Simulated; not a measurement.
# Ce4Se3O3, PBE: a self-consistent calculation at fixed positions

Program: an electronic-structure code (development build), plane waves with its own PAW datasets. The cell is a crystal's, with a point defect. It was generated, and needn't be a real material.

## Input

Lengths are in Å, energies in eV and positions fractional. Keys for the starting density, mixing and convergence are left out.

```yaml
crystal:
  lattice:
    - [-8.464147, 0.107685, -0.061506]
    - [0.051204, -4.087962, 0.010599]
    - [0.021242, 2.027005, 6.565245]
  atoms:
    - { symbol: Ce, position: [0.007853, 0.993783, 0.014479] }
    - { symbol: Ce, position: [0.500221, 0.019292, 0.044549] }
    - { symbol: Ce, position: [0.764692, 0.684364, 0.376589] }
    - { symbol: Ce, position: [0.225851, 0.690362, 0.370354] }
    - { symbol: Se, position: [0.645309, 0.357228, 0.718087] }
    - { symbol: Se, position: [0.351157, 0.345516, 0.716942] }
    - { symbol: Se, position: [0.003003, 0.301784, 0.618366] }
    - { symbol: O, position: [0.760932, 0.078622, 0.161011] }
    - { symbol: O, position: [0.240716, 0.101839, 0.173202] }
    - { symbol: O, position: [0.499576, 0.649627, 0.242021] }
kpoints:
  mp_grid: { grid: [2, 5, 3], shift: [0.0, 0.0, 0.0] }
magnetization:
  spin_polarized: false
scf:
  occupations: { method: fermi_dirac }
  lower_state_search: "off"
hamiltonian:
  pseudopotentials: { kind: paw }
  xc: pbe
basis:
  ecutwfc: 420
```

## Result

- Free energy: -44427.5500 eV per cell, -4442.7550 eV per atom (its zero depends on the PAW datasets)
- Energy extrapolated to zero smearing: -44427.0036 eV per cell
- Valence electrons: 114
- k-points at the start of the run: 16
- Spin: not polarised

Electrons near each atom are the smooth valence density's integral over a sphere (radii in Å: Ce 1.40, Se 1.40, O 0.95). The spheres may overlap, only waves up to 11 Å⁻¹ are summed, and the values aren't ionic charges.

| Atom | Electrons |
|---|---|
| Ce 1 | 9.37 |
| Ce 2 | 9.38 |
| Ce 3 | 9.29 |
| Ce 4 | 9.32 |
| Se 5 | 15.01 |
| Se 6 | 15.01 |
| Se 7 | 15.00 |
| O 8 | 5.67 |
| O 9 | 5.71 |
| O 10 | 5.65 |

Long-wave Fourier components of the smooth valence density, as its integral over the cell times exp(-iG·r), in electrons:

| h k l | d, Å | Re | Im |
|---|---|---|---|
| 1 0 0 | 8.461 | -5.59 | -0.92 |
| 0 0 1 | 6.570 | -5.45 | 5.83 |
| 1 0 -1 | 5.226 | -7.82 | 2.12 |
| 1 0 1 | 5.154 | -7.99 | -2.10 |
| 2 0 0 | 4.231 | 1.29 | -2.08 |
| 0 1 0 | 3.908 | -5.45 | -21.9 |
| 0 1 -1 | 3.897 | -9.38 | 21.9 |
| 1 -1 0 | 3.587 | 8.87 | 1.34 |
| 2 0 -1 | 3.580 | 7.50 | -10.9 |
| 1 -1 1 | 3.567 | 8.93 | -1.06 |
| 2 0 1 | 3.534 | 7.22 | 11.2 |
| 1 1 -1 | 3.513 | 8.53 | 2.36 |
| 1 1 0 | 3.510 | 6.21 | -2.35 |
| 0 0 2 | 3.285 | -20.2 | -22.6 |

This state isn't known to be the ground state.
